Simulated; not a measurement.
# N2Cu2, a composed functional: a self-consistent calculation at fixed positions

Program: an electronic-structure code (development build), plane waves with its own PAW datasets. The cell is a known structure type with other elements put in, at an estimated volume. It was generated, and needn't be a real material.

## Input

Lengths are in Å, energies in eV and positions fractional. Keys for the starting density, mixing and convergence are left out.

```yaml
crystal:
  lattice:
    - [0.0, 2.93793749, 2.93793749]
    - [2.93793749, 0.0, 2.93793749]
    - [2.93793749, 2.93793749, 0.0]
  atoms:
    - { symbol: "N", position: [0.5, 0.5, 0.5] }
    - { symbol: "N", position: [0.75, 0.75, 0.75] }
    - { symbol: Cu, position: [0.0, 0.0, 0.0], spin: 1.0 }
    - { symbol: Cu, position: [0.25, 0.25, 0.25], spin: 1.0 }
kpoints:
  mp_grid: { grid: [5, 5, 5], shift: [0, 0, 0] }
magnetization:
  spin_polarized: true
scf:
  occupations: { method: fermi_dirac }
hamiltonian:
  pseudopotentials: { kind: paw }
  xc: { preset: r2scan0, exx: 0.152 }
basis:
  ecutwfc: 500
```

## Result

- Free energy: -14019.1918 eV per cell, -3504.7979 eV per atom (its zero depends on the PAW datasets)
- Energy extrapolated to zero smearing: -14019.1789 eV per cell
- Valence electrons: 48
- k-points at the start of the run: 10
- Spin: collinear
- Total spin moment of the cell: about 4.0 μB

Electrons near each atom are the smooth valence density's integral over a sphere (radii in Å: N 1.02, Cu 1.40). The spheres may overlap, only waves up to 11 Å⁻¹ are summed, and the values aren't ionic charges. The spin moments are the program's own, from other spheres that don't overlap.

| Atom | Electrons | Spin moment, μB |
|---|---|---|
| N 1 | 4.21 | 1.88 |
| N 2 | 4.21 | 1.88 |
| Cu 3 | 18.27 | 0.13 |
| Cu 4 | 18.27 | 0.13 |

Long-wave Fourier components of the smooth valence density, as its integral over the cell times exp(-iG·r), in electrons:

| h k l | d, Å | Re | Im |
|---|---|---|---|
| 0 1 0 | 3.392 | 11.7 | -11.7 |
| 1 0 0 | 3.392 | 11.7 | -11.7 |
| 0 0 1 | 3.392 | 11.7 | -11.7 |
| 1 1 1 | 3.392 | 11.7 | 11.7 |
| 0 1 -1 | 2.077 | 27.8 | 0.00 |
| 1 0 -1 | 2.077 | 27.8 | 0.00 |
| 1 1 2 | 2.077 | 27.8 | 0.00 |
| 1 2 1 | 2.077 | 27.8 | 0.00 |
| 1 -1 0 | 2.077 | 27.8 | 0.00 |
| 2 1 1 | 2.077 | 27.8 | 0.00 |
| 0 1 2 | 1.772 | 8.87 | 8.87 |
| 0 2 1 | 1.772 | 8.87 | 8.87 |
| 1 0 2 | 1.772 | 8.87 | 8.87 |
| 1 1 -1 | 1.772 | 8.87 | -8.87 |

This state isn't known to be the ground state.
